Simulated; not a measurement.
# Ga12Co4, r2SCAN: a self-consistent calculation at fixed positions

Program: an electronic-structure code (development build), plane waves with its own PAW datasets. The cell matches entry 1536084 of the Crystallography Open Database, at 0.998 times its volume per atom.

## Input

Lengths are in Å, energies in eV and positions fractional. Keys for the starting density, mixing and convergence are left out.

```yaml
crystal:
  lattice:
    - [6.226422, 0.0, 0.0]
    - [0.0, 6.226422, 0.0]
    - [0.0, 0.0, 6.427506]
  atoms:
    - { symbol: Ga, position: [0.15202, 0.15202, 0.25464] }
    - { symbol: Ga, position: [0.34798, 0.65202, 0.75464] }
    - { symbol: Ga, position: [0.84798, 0.84798, 0.25464] }
    - { symbol: Ga, position: [0.65202, 0.34798, 0.75464] }
    - { symbol: Ga, position: [0.65202, 0.34798, 0.24536] }
    - { symbol: Ga, position: [0.84798, 0.84798, 0.74536] }
    - { symbol: Ga, position: [0.34798, 0.65202, 0.24536] }
    - { symbol: Ga, position: [0.15202, 0.15202, 0.74536] }
    - { symbol: Co, position: [0.34619, 0.34619, 0.0] }
    - { symbol: Co, position: [0.15381, 0.84619, 0.5] }
    - { symbol: Co, position: [0.65381, 0.65381, 0.0] }
    - { symbol: Co, position: [0.84619, 0.15381, 0.5] }
    - { symbol: Ga, position: [0.0, 0.5, 0.0] }
    - { symbol: Ga, position: [0.0, 0.5, 0.5] }
    - { symbol: Ga, position: [0.5, 0.0, 0.5] }
    - { symbol: Ga, position: [0.5, 0.0, 0.0] }
kpoints:
  mp_grid: { grid: [3, 3, 3], shift: [0.5, 0.5, 0.0] }
magnetization:
  spin_polarized: false
scf:
  occupations: { method: fermi_dirac }
  lower_state_search: "off"
hamiltonian:
  pseudopotentials: { kind: paw }
  xc: r2scan
basis:
  ecutwfc: 500
```

## Result

- Free energy: -66012.4169 eV per cell, -4125.7761 eV per atom (its zero depends on the PAW datasets)
- Energy extrapolated to zero smearing: -66012.3214 eV per cell
- Valence electrons: 224
- k-points at the start of the run: 6
- Spin: not polarised

Electrons near each atom are the smooth valence density's integral over a sphere (radii in Å: Ga 1.40, Co 1.39). The spheres may overlap, only waves up to 11 Å⁻¹ are summed, and the values aren't ionic charges.

| Atom | Electrons |
|---|---|
| Ga 1 | 12.14 |
| Ga 2 | 12.14 |
| Ga 3 | 12.14 |
| Ga 4 | 12.14 |
| Ga 5 | 12.14 |
| Ga 6 | 12.14 |
| Ga 7 | 12.14 |
| Ga 8 | 12.14 |
| Co 9 | 17.19 |
| Co 10 | 17.19 |
| Co 11 | 17.19 |
| Co 12 | 17.19 |
| Ga 13 | 12.11 |
| Ga 14 | 12.11 |
| Ga 15 | 12.11 |
| Ga 16 | 12.11 |

Long-wave Fourier components of the smooth valence density, as its integral over the cell times exp(-iG·r), in electrons:

| h k l | d, Å | Re | Im |
|---|---|---|---|
| 0 1 1 | 4.472 | -35.1 | 0.00 |
| 0 1 -1 | 4.472 | -35.1 | 0.00 |
| 1 0 1 | 4.472 | -35.1 | 0.00 |
| 1 0 -1 | 4.472 | -35.1 | 0.00 |
| 1 1 0 | 4.403 | 4.74 | 0.00 |
| 1 -1 0 | 4.403 | 4.74 | 0.00 |
| 1 1 1 | 3.632 | -36.0 | 0.00 |
| 1 1 -1 | 3.632 | -36.0 | 0.00 |
| 1 -1 1 | 3.632 | 36.0 | 0.00 |
| 1 -1 -1 | 3.632 | 36.0 | 0.00 |
| 0 0 2 | 3.214 | 14.9 | 0.00 |
| 0 2 0 | 3.113 | -6.19 | 0.00 |
| 2 0 0 | 3.113 | -6.19 | 0.00 |
| 1 2 0 | 2.784 | -16.1 | 0.00 |

This state isn't known to be the ground state.
